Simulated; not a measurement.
# Co2S2Bi, a composed functional: a self-consistent calculation at fixed positions

Program: an electronic-structure code (development build), plane waves with its own PAW datasets. The cell is a known structure type with other elements put in, at an estimated volume. It was generated, and needn't be a real material.

## Input

Lengths are in Å, energies in eV and positions fractional. Keys for the starting density, mixing and convergence are left out.

```yaml
crystal:
  lattice:
    - [0.0, 3.777907, 0.0]
    - [3.777907, 0.0, 0.0]
    - [1.888953, 1.888953, -6.36127]
  atoms:
    - { symbol: Co, position: [0.75, 0.25, 0.5], spin: 3.0 }
    - { symbol: Co, position: [0.25, 0.75, 0.5], spin: -3.0 }
    - { symbol: S, position: [0.36, 0.36, 0.28] }
    - { symbol: S, position: [0.64, 0.64, 0.72] }
    - { symbol: Bi, position: [0.0, 0.0, 0.0] }
kpoints:
  mp_grid: { grid: [5, 5, 3], shift: [0, 0, 0] }
magnetization:
  spin_polarized: true
scf:
  occupations: { method: cold, width: 0.0128 }
hamiltonian:
  pseudopotentials: { kind: paw }
  xc: { exchange: pbe, correlation: pbe, exx: { coeff: 0.325 } }
basis:
  ecutwfc: 420
```

## Result

- Free energy: -24451.9970 eV per cell, -4890.3994 eV per atom (its zero depends on the PAW datasets)
- Energy extrapolated to zero smearing: -24451.9970 eV per cell
- Valence electrons: 61
- k-points at the start of the run: 24
- Spin: collinear
- Total spin moment of the cell: about 3.4 μB

Electrons near each atom are the smooth valence density's integral over a sphere (radii in Å: Co 1.39, S 1.32, Bi 1.40). The spheres may overlap, only waves up to 11 Å⁻¹ are summed, and the values aren't ionic charges. The spin moments are the program's own, from other spheres that don't overlap.

| Atom | Electrons | Spin moment, μB |
|---|---|---|
| Co 1 | 16.67 | 2.27 |
| Co 2 | 16.67 | 2.27 |
| S 3 | 5.50 | 0.00 |
| S 4 | 5.50 | 0.00 |
| Bi 5 | 12.59 | -0.56 |

Long-wave Fourier components of the smooth valence density, as its integral over the cell times exp(-iG·r), in electrons:

| h k l | d, Å | Re | Im |
|---|---|---|---|
| 0 0 1 | 6.361 | -20.6 | 0.00 |
| 0 1 0 | 3.622 | 4.90 | 0.00 |
| 0 1 1 | 3.622 | 4.90 | 0.00 |
| 1 0 0 | 3.622 | 4.90 | 0.00 |
| 1 0 1 | 3.622 | 4.90 | 0.00 |
| 0 0 2 | 3.181 | 28.8 | 0.00 |
| 0 1 2 | 2.821 | 11.4 | 0.00 |
| 0 1 -1 | 2.821 | 11.4 | 0.00 |
| 1 0 2 | 2.821 | 11.4 | 0.00 |
| 1 0 -1 | 2.821 | 11.4 | 0.00 |
| 1 -1 0 | 2.671 | -12.5 | 0.00 |
| 1 1 1 | 2.671 | -12.5 | 0.00 |
| 1 1 2 | 2.463 | 27.9 | 0.00 |
| 1 -1 1 | 2.463 | 27.9 | 0.00 |

This state isn't known to be the ground state.
